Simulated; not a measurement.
# In2Br6, PBE: a self-consistent calculation at fixed positions

Program: an electronic-structure code (development build), plane waves with its own PAW datasets. The cell is strained, with displaced atoms. It was generated, and needn't be a real material.

## Input

Lengths are in Å, energies in eV and positions fractional. Keys for the starting density, mixing and convergence are left out.

```yaml
crystal:
  lattice:
    - [6.709976, -0.016678, -0.059745]
    - [3.369594, -5.739782, -0.077888]
    - [2.23556, -0.057156, -6.356817]
  atoms:
    - { symbol: In, position: [0.183843, 0.637496, 0.981113] }
    - { symbol: In, position: [0.826457, 0.325233, 0.998694] }
    - { symbol: Br, position: [0.223704, 0.987375, 0.786066] }
    - { symbol: Br, position: [0.763516, 0.008493, 0.253869] }
    - { symbol: Br, position: [0.911053, 0.647509, 0.796357] }
    - { symbol: Br, position: [0.438408, 0.627073, 0.24369] }
    - { symbol: Br, position: [0.08897, 0.338765, 0.225244] }
    - { symbol: Br, position: [0.570446, 0.337348, 0.754157] }
kpoints:
  mp_grid: { grid: [3, 3, 3], shift: [0.0, 0.0, 0.5] }
magnetization:
  spin_polarized: false
scf:
  occupations: { method: fermi_dirac }
  lower_state_search: "off"
hamiltonian:
  pseudopotentials: { kind: paw }
  xc: pbe
basis:
  ecutwfc: 420
```

## Result

- Free energy: -27900.4648 eV per cell, -3487.5581 eV per atom (its zero depends on the PAW datasets)
- Energy extrapolated to zero smearing: -27900.4648 eV per cell
- Valence electrons: 68
- k-points at the start of the run: 14
- Spin: not polarised

Electrons near each atom are the smooth valence density's integral over a sphere (radii in Å: In 1.40, Br 1.40). The spheres may overlap, only waves up to 11 Å⁻¹ are summed, and the values aren't ionic charges.

| Atom | Electrons |
|---|---|
| In 1 | 11.53 |
| In 2 | 11.51 |
| Br 3 | 6.14 |
| Br 4 | 6.09 |
| Br 5 | 6.19 |
| Br 6 | 6.11 |
| Br 7 | 6.13 |
| Br 8 | 6.13 |

Long-wave Fourier components of the smooth valence density, as the integral over the cell of the density times exp(-iG·r), in electrons:

| h k l | d, Å | Re | Im |
|---|---|---|---|
| 0 0 1 | 6.336 | 26.2 | 0.91 |
| 0 1 0 | 5.731 | -13.8 | -2.28 |
| 1 0 0 | 5.530 | 9.73 | 0.05 |
| 1 1 0 | 5.526 | 12.3 | 1.42 |
| 1 1 1 | 4.988 | 8.78 | 0.39 |
| 1 0 1 | 4.935 | 12.1 | -0.23 |
| 0 1 1 | 4.285 | -12.4 | -1.08 |
| 0 1 -1 | 4.216 | -9.20 | -0.38 |
| 1 0 -1 | 3.672 | 7.41 | -1.62 |
| 1 1 -1 | 3.648 | 7.60 | -0.67 |
| 2 1 1 | 3.309 | 17.3 | 1.85 |
| 1 -1 0 | 3.269 | -14.0 | 2.15 |
| 1 2 0 | 3.267 | -13.7 | -3.20 |
| 1 1 2 | 3.203 | 4.66 | 0.37 |

This state isn't known to be the ground state.
